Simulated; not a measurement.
# Na2N2Al2, a composed functional: a self-consistent calculation at fixed positions

Program: an electronic-structure code (development build), plane waves with its own PAW datasets. The cell is a known structure type with other elements put in, then strained and with its atoms displaced. It was generated, and needn't be a real material.

## Input

Lengths are in Å, energies in eV and positions fractional. Keys for the starting density, mixing and convergence are left out.

```yaml
crystal:
  lattice:
    - [3.97665, -0.006267, -0.00289]
    - [-0.006267, 3.97546, 0.014438]
    - [-0.005155, 0.025752, 7.1173]
  atoms:
    - { symbol: Na, position: [0.21811, 0.265386, 0.61713] }
    - { symbol: Na, position: [0.737547, 0.728366, 0.363834] }
    - { symbol: "N", position: [0.253304, 0.233402, 0.207441] }
    - { symbol: "N", position: [0.753612, 0.731871, 0.790767] }
    - { symbol: Al, position: [0.734978, 0.257799, 0.004399] }
    - { symbol: Al, position: [0.254199, 0.753033, 0.004884] }
kpoints:
  mp_grid: { grid: [5, 5, 3], shift: [0.0, 0.5, 0.5] }
magnetization:
  spin_polarized: false
scf:
  occupations: { method: cold, width: 0.0365 }
  lower_state_search: "off"
hamiltonian:
  pseudopotentials: { kind: paw }
  xc: { exchange: { b88: 0.86, rpbe: 0.14 }, correlation: pbe }
basis:
  ecutwfc: 420
```

## Result

- Free energy: -4824.4393 eV per cell, -804.0732 eV per atom (its zero depends on the PAW datasets)
- Energy extrapolated to zero smearing: -4824.4386 eV per cell
- Valence electrons: 34
- k-points at the start of the run: 38
- Spin: not polarised

Electrons near each atom are the smooth valence density's integral over a sphere (radii in Å: Na 1.40, N 1.02, Al 1.40). The spheres may overlap, only waves up to 11 Å⁻¹ are summed, and the values aren't ionic charges.

| Atom | Electrons |
|---|---|
| Na 1 | 8.20 |
| Na 2 | 8.23 |
| N 3 | 4.46 |
| N 4 | 4.43 |
| Al 5 | 1.84 |
| Al 6 | 1.84 |

Long-wave Fourier components of the smooth valence density, as its integral over the cell times exp(-iG·r), in electrons:

| h k l | d, Å | Re | Im |
|---|---|---|---|
| 0 0 1 | 7.117 | -4.72 | -0.81 |
| 1 0 0 | 3.977 | 0.75 | 0.14 |
| 0 1 0 | 3.975 | -1.77 | -0.01 |
| 0 0 2 | 3.559 | -5.48 | -0.24 |
| 0 1 1 | 3.481 | 3.67 | 0.05 |
| 1 0 -1 | 3.474 | -3.29 | -1.04 |
| 1 0 1 | 3.469 | 1.74 | 2.00 |
| 0 1 -1 | 3.460 | -1.50 | 1.13 |
| 1 -1 0 | 2.816 | 18.4 | 0.65 |
| 1 1 0 | 2.807 | -18.5 | -2.60 |
| 0 1 2 | 2.661 | -15.3 | -2.07 |
| 1 0 -2 | 2.654 | 15.5 | 0.16 |
| 1 0 2 | 2.650 | -15.2 | -3.18 |
| 0 1 -2 | 2.642 | 15.4 | -0.94 |

This state isn't known to be the ground state.
